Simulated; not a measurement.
# Cl4Te4Cd6, PBE: a self-consistent calculation at fixed positions

Program: an electronic-structure code (development build), plane waves with its own PAW datasets. The cell is a known structure type with other elements put in, at an estimated volume. It was generated, and needn't be a real material.

## Input

Lengths are in Å, energies in eV and positions fractional. Keys for the starting density, mixing and convergence are left out.

```yaml
crystal:
  lattice:
    - [-4.674193, 4.674193, 4.674193]
    - [4.674193, -4.674193, 4.674193]
    - [4.674193, 4.674193, -4.674193]
  atoms:
    - { symbol: Cl, position: [0.05, 0.05, 0.05] }
    - { symbol: Cl, position: [0.5, 0.0, 0.45] }
    - { symbol: Cl, position: [0.45, 0.5, 0.0] }
    - { symbol: Cl, position: [0.0, 0.45, 0.5] }
    - { symbol: Te, position: [0.56, 0.56, 0.56] }
    - { symbol: Te, position: [0.5, 0.0, 0.94] }
    - { symbol: Te, position: [0.94, 0.5, 0.0] }
    - { symbol: Te, position: [0.0, 0.94, 0.5] }
    - { symbol: Cd, position: [0.25, 0.562, 0.312] }
    - { symbol: Cd, position: [0.75, 0.938, 0.188] }
    - { symbol: Cd, position: [0.312, 0.25, 0.562] }
    - { symbol: Cd, position: [0.188, 0.75, 0.938] }
    - { symbol: Cd, position: [0.562, 0.312, 0.25] }
    - { symbol: Cd, position: [0.938, 0.188, 0.75] }
kpoints:
  mp_grid: { grid: [3, 3, 3], shift: [0.5, 0.5, 0.5] }
magnetization:
  spin_polarized: false
scf:
  occupations: { method: fermi_dirac, width: 0.0147 }
  lower_state_search: "off"
hamiltonian:
  pseudopotentials: { kind: paw }
  xc: pbe
basis:
  ecutwfc: 420
```

## Result

- Free energy: -81773.1656 eV per cell, -5840.9404 eV per atom (its zero depends on the PAW datasets)
- Energy extrapolated to zero smearing: -81773.1656 eV per cell
- Valence electrons: 212
- k-points at the start of the run: 4
- Spin: not polarised

Electrons near each atom are the smooth valence density's integral over a sphere (radii in Å: Cl 1.28, Te 1.40, Cd 1.40). The spheres may overlap, only waves up to 11 Å⁻¹ are summed, and the values aren't ionic charges.

| Atom | Electrons |
|---|---|
| Cl 1 | 6.16 |
| Cl 2 | 6.16 |
| Cl 3 | 6.16 |
| Cl 4 | 6.16 |
| Te 5 | 14.22 |
| Te 6 | 14.22 |
| Te 7 | 14.22 |
| Te 8 | 14.22 |
| Cd 9 | 18.69 |
| Cd 10 | 18.69 |
| Cd 11 | 18.69 |
| Cd 12 | 18.69 |
| Cd 13 | 18.69 |
| Cd 14 | 18.69 |

Long-wave Fourier components of the smooth valence density, as its integral over the cell times exp(-iG·r), in electrons:

| h k l | d, Å | Re | Im |
|---|---|---|---|
| 0 0 1 | 6.610 | 0.00 | -13.2 |
| 0 1 0 | 6.610 | 0.00 | -13.2 |
| 0 1 -1 | 6.610 | 0.00 | 13.2 |
| 1 0 0 | 6.610 | 0.00 | -13.2 |
| 1 0 -1 | 6.610 | 0.00 | -13.2 |
| 1 -1 0 | 6.610 | 0.00 | 13.2 |
| 1 1 -1 | 4.674 | -49.9 | 0.00 |
| 1 -1 1 | 4.674 | -49.9 | 0.00 |
| 1 -1 -1 | 4.674 | -49.9 | 0.00 |
| 0 1 1 | 3.817 | 17.6 | 29.6 |
| 0 1 -2 | 3.817 | 17.6 | 29.6 |
| 0 2 -1 | 3.817 | -17.6 | 29.6 |
| 1 0 1 | 3.817 | 17.6 | 29.6 |
| 1 0 -2 | 3.817 | -17.6 | -29.6 |

This state isn't known to be the ground state.
